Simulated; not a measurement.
# B6Si, a composed functional: a self-consistent calculation at fixed positions

Program: an electronic-structure code (development build), plane waves with its own PAW datasets. The cell is strained, with displaced atoms. It was generated, and needn't be a real material.

## Input

Lengths are in Å, energies in eV and positions fractional. Keys for the starting density, mixing and convergence are left out.

```yaml
crystal:
  lattice:
    - [4.05888, 0.057741, -0.107745]
    - [0.057741, 4.233417, 0.009638]
    - [-0.107745, 0.009638, 4.387901]
  atoms:
    - { symbol: B, position: [0.167821, 0.412931, 0.541538] }
    - { symbol: B, position: [0.514588, 0.160224, 0.493897] }
    - { symbol: B, position: [0.810945, 0.552326, 0.499088] }
    - { symbol: B, position: [0.47617, 0.776351, 0.469701] }
    - { symbol: B, position: [0.474778, 0.503849, 0.211783] }
    - { symbol: B, position: [0.505042, 0.493947, 0.798992] }
    - { symbol: Si, position: [0.97362, 0.976876, 0.983197] }
kpoints:
  mp_grid: { grid: [5, 4, 4], shift: [0.0, 0.0, 0.5] }
magnetization:
  spin_polarized: false
scf:
  occupations: { method: fermi_dirac }
  lower_state_search: "off"
hamiltonian:
  pseudopotentials: { kind: paw }
  xc: { exchange: pbe, correlation: lda }
basis:
  ecutwfc: 420
```

## Result

- Free energy: -1604.1705 eV per cell, -229.1672 eV per atom (its zero depends on the PAW datasets)
- Energy extrapolated to zero smearing: -1604.1572 eV per cell
- Valence electrons: 22
- k-points at the start of the run: 40
- Spin: not polarised

Electrons near each atom are the smooth valence density's integral over a sphere (radii in Å: B 1.15, Si 1.40). The spheres may overlap, only waves up to 11 Å⁻¹ are summed, and the values aren't ionic charges.

| Atom | Electrons |
|---|---|
| B 1 | 3.33 |
| B 2 | 3.17 |
| B 3 | 3.46 |
| B 4 | 3.59 |
| B 5 | 3.24 |
| B 6 | 3.11 |
| Si 7 | 2.54 |

Long-wave Fourier components of the smooth valence density, as its integral over the cell times exp(-iG·r), in electrons:

| h k l | d, Å | Re | Im |
|---|---|---|---|
| 0 0 1 | 4.383 | -5.21 | 0.20 |
| 0 1 0 | 4.232 | -4.51 | 0.16 |
| 1 0 0 | 4.054 | -4.46 | 0.03 |
| 1 0 -1 | 3.055 | 1.80 | -0.60 |
| 0 1 1 | 3.053 | 2.25 | -0.11 |
| 0 1 -1 | 3.036 | 1.21 | 0.45 |
| 1 1 0 | 2.969 | 0.83 | -0.14 |
| 1 0 1 | 2.903 | 1.62 | 0.69 |
| 1 -1 0 | 2.887 | 2.07 | 0.44 |
| 1 1 -1 | 2.498 | 3.43 | 0.86 |
| 1 -1 -1 | 2.457 | 1.84 | -0.25 |
| 1 1 1 | 2.421 | 2.72 | 0.40 |
| 1 -1 1 | 2.368 | 1.89 | -0.03 |
| 0 0 2 | 2.192 | 1.81 | 0.14 |

This state isn't known to be the ground state.
